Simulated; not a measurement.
# SrF2, PBE: a self-consistent calculation at fixed positions

Program: an electronic-structure code (development build), plane waves with its own PAW datasets. The cell is a known structure type with other elements put in, at an estimated volume. It was generated, and needn't be a real material.

## Input

Lengths are in Å, energies in eV and positions fractional. Keys for the starting density, mixing and convergence are left out.

```yaml
crystal:
  lattice:
    - [0.0, 2.922841, 2.922841]
    - [2.922841, 0.0, 2.922841]
    - [2.922841, 2.922841, 0.0]
  atoms:
    - { symbol: Sr, position: [0.0, 0.0, 0.0] }
    - { symbol: F, position: [0.25, 0.25, 0.25] }
    - { symbol: F, position: [0.75, 0.75, 0.75] }
kpoints:
  mp_grid: { grid: [5, 5, 5], shift: [0.0, 0.0, 0.0] }
magnetization:
  spin_polarized: false
scf:
  occupations: { method: fermi_dirac }
  lower_state_search: "off"
hamiltonian:
  pseudopotentials: { kind: paw }
  xc: pbe
basis:
  ecutwfc: 420
```

## Result

- Free energy: -5167.2025 eV per cell, -1722.4008 eV per atom (its zero depends on the PAW datasets)
- Energy extrapolated to zero smearing: -5167.2025 eV per cell
- Valence electrons: 24
- k-points at the start of the run: 10
- Spin: not polarised

Electrons near each atom are the smooth valence density's integral over a sphere (radii in Å: Sr 1.40, F 0.96). The spheres may overlap, only waves up to 11 Å⁻¹ are summed, and the values aren't ionic charges.

| Atom | Electrons |
|---|---|
| Sr 1 | 8.05 |
| F 2 | 6.72 |
| F 3 | 6.72 |

Long-wave Fourier components of the smooth valence density, as its integral over the cell times exp(-iG·r), in electrons:

| h k l | d, Å | Re | Im |
|---|---|---|---|
| 0 0 1 | 3.375 | 5.34 | 0.00 |
| 0 1 0 | 3.375 | 5.34 | 0.00 |
| 1 0 0 | 3.375 | 5.34 | 0.00 |
| 1 1 1 | 3.375 | 5.34 | 0.00 |
| 0 1 1 | 2.923 | -6.45 | 0.00 |
| 1 0 1 | 2.923 | -6.45 | 0.00 |
| 1 1 0 | 2.923 | -6.45 | 0.00 |
| 1 2 1 | 2.067 | 10.8 | 0.00 |
| 2 1 1 | 2.067 | 10.8 | 0.00 |
| 0 1 -1 | 2.067 | 10.8 | 0.00 |
| 1 0 -1 | 2.067 | 10.8 | 0.00 |
| 1 1 2 | 2.067 | 10.8 | 0.00 |
| 1 -1 0 | 2.067 | 10.8 | 0.00 |
| 0 1 2 | 1.762 | 1.60 | 0.00 |

This state isn't known to be the ground state.
